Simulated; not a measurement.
# Zn4I2La4, r2SCAN: a self-consistent calculation at fixed positions

Program: an electronic-structure code (development build), plane waves with its own PAW datasets. The cell is a known structure type with other elements put in, then strained and with its atoms displaced. It was generated, and needn't be a real material.

## Input

Lengths are in Å, energies in eV and positions fractional. Keys for the starting density, mixing and convergence are left out.

```yaml
crystal:
  lattice:
    - [4.376951, -0.07507, -0.055189]
    - [-2.253488, 4.088655, 0.025805]
    - [-0.222242, -0.008321, 17.943274]
  atoms:
    - { symbol: Zn, position: [0.663071, 0.336493, 0.009973] }
    - { symbol: Zn, position: [0.33302, 0.675774, 0.500133] }
    - { symbol: Zn, position: [0.681939, 0.338072, 0.493673] }
    - { symbol: Zn, position: [0.338217, 0.672417, 0.993904] }
    - { symbol: I, position: [0.340827, 0.635728, 0.254204] }
    - { symbol: I, position: [0.666942, 0.35889, 0.74972] }
    - { symbol: La, position: [0.01988, 0.994089, 0.118845] }
    - { symbol: La, position: [0.009043, 0.985324, 0.614608] }
    - { symbol: La, position: [0.018777, 0.034029, 0.381484] }
    - { symbol: La, position: [0.007963, 0.002652, 0.875669] }
kpoints:
  mp_grid: { grid: [5, 5, 1], shift: [0.0, 0.0, 0.5] }
magnetization:
  spin_polarized: false
scf:
  occupations: { method: methfessel_paxton, width: 0.0303 }
  lower_state_search: "off"
hamiltonian:
  pseudopotentials: { kind: paw }
  xc: r2scan
basis:
  ecutwfc: 500
```

## Result

- Free energy: -53424.4458 eV per cell, -5342.4446 eV per atom (its zero depends on the PAW datasets)
- Energy extrapolated to zero smearing: -53424.4456 eV per cell
- Valence electrons: 126
- k-points at the start of the run: 13
- Spin: not polarised

Electrons near each atom are the smooth valence density's integral over a sphere (radii in Å: Zn 1.40, I 1.40, La 1.40). The spheres may overlap, only waves up to 11 Å⁻¹ are summed, and the values aren't ionic charges.

| Atom | Electrons |
|---|---|
| Zn 1 | 11.25 |
| Zn 2 | 11.29 |
| Zn 3 | 11.29 |
| Zn 4 | 11.24 |
| I 5 | 15.13 |
| I 6 | 15.12 |
| La 7 | 8.09 |
| La 8 | 8.11 |
| La 9 | 8.12 |
| La 10 | 8.09 |

Long-wave Fourier components of the smooth valence density, as its integral over the cell times exp(-iG·r), in electrons:

| h k l | d, Å | Re | Im |
|---|---|---|---|
| 0 0 1 | 17.939 | -0.95 | -0.67 |
| 0 0 2 | 8.970 | 17.1 | 1.21 |
| 0 0 3 | 5.980 | -0.20 | -2.32 |
| 0 0 4 | 4.485 | 40.1 | -2.28 |
| 0 1 0 | 4.049 | -11.8 | -0.18 |
| 0 1 -1 | 3.951 | -16.6 | -0.55 |
| 0 1 1 | 3.949 | 16.5 | 1.01 |
| 1 -1 0 | 3.903 | -5.14 | -1.28 |
| 1 -1 -1 | 3.831 | -20.9 | -0.53 |
| 1 -1 1 | 3.797 | 23.1 | -1.68 |
| 1 0 0 | 3.796 | -9.20 | -1.20 |
| 1 0 -1 | 3.731 | 18.2 | -0.95 |
| 1 0 1 | 3.697 | -20.7 | 0.70 |
| 0 1 -2 | 3.693 | -1.82 | 1.52 |

This state isn't known to be the ground state.
